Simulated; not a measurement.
# F6OsK, PBEsol with spin-orbit coupling: a self-consistent calculation at fixed positions

Program: an electronic-structure code (development build), plane waves with its own PAW datasets. The cell is a crystal's, with a point defect. It was generated, and needn't be a real material. It carries a charge of +1 e.

## Input

Lengths are in Å, energies in eV and positions fractional. Keys for the starting density, mixing and convergence are left out.

```yaml
crystal:
  lattice:
    - [5.035429, -0.017288, -0.032181]
    - [-0.646516, 5.001038, 0.018818]
    - [-0.658514, -0.697231, 4.961465]
  atoms:
    - { symbol: F, position: [0.020277, 0.042132, 0.014845] }
    - { symbol: F, position: [0.786022, 0.794328, 0.104387] }
    - { symbol: Os, position: [0.095044, 0.696818, 0.78675] }
    - { symbol: F, position: [0.808372, 0.051335, 0.677208] }
    - { symbol: F, position: [0.311615, 0.226531, 0.906691] }
    - { symbol: F, position: [0.880628, 0.319721, 0.181357] }
    - { symbol: F, position: [0.233889, 0.886706, 0.303602] }
    - { symbol: K, position: [0.523787, 0.538151, 0.529911] }
kpoints:
  mp_grid: { grid: [4, 4, 4], shift: [0.5, 0.0, 0.0] }
magnetization:
  noncollinear: true
  spin_orbit: true
scf:
  occupations: { method: fermi_dirac, width: 0.0144 }
hamiltonian:
  pseudopotentials: { kind: paw_fr }
  xc: pbesol
total_charge: 1
basis:
  ecutwfc: 420
```

## Result

- Free energy: -17582.2025 eV per cell, -2197.7753 eV per atom (its zero depends on the PAW datasets)
- Energy extrapolated to zero smearing: -17582.1986 eV per cell
- Valence electrons: 66
- k-points at the start of the run: 32
- Spin: spinor wavefunctions, with every site's spin moment under 0.01 μB

Electrons near each atom are the smooth valence density's integral over a sphere (radii in Å: F 0.96, Os 1.40, K 1.40). The spheres may overlap, only waves up to 11 Å⁻¹ are summed, and the values aren't ionic charges.

| Atom | Electrons |
|---|---|
| F 1 | 6.45 |
| F 2 | 6.43 |
| Os 3 | 13.78 |
| F 4 | 6.46 |
| F 5 | 6.43 |
| F 6 | 6.43 |
| F 7 | 6.45 |
| K 8 | 7.83 |

Long-wave Fourier components of the smooth valence density, as the integral over the cell of the density times exp(-iG·r), in electrons:

| h k l | d, Å | Re | Im |
|---|---|---|---|
| 0 0 1 | 4.959 | 10.2 | 6.16 |
| 0 1 0 | 4.952 | 6.24 | 7.79 |
| 1 0 0 | 4.932 | 16.1 | -2.36 |
| 1 0 -1 | 3.802 | 8.14 | -4.04 |
| 1 -1 0 | 3.790 | 5.37 | -4.50 |
| 0 1 -1 | 3.772 | 10.3 | -1.32 |
| 0 1 1 | 3.286 | 4.26 | -5.56 |
| 1 1 0 | 3.259 | 11.4 | 4.26 |
| 1 0 1 | 3.256 | 16.8 | 0.23 |
| 1 -1 -1 | 3.031 | 5.71 | -3.80 |
| 1 1 -1 | 3.000 | 9.62 | 1.72 |
| 1 -1 1 | 2.992 | 4.99 | -2.52 |
| 1 1 1 | 2.511 | -24.7 | 2.06 |
| 0 0 2 | 2.480 | -4.91 | -3.66 |

A later search on this cell and these settings reached a state 126 meV per atom lower, so the state above isn't the ground state.
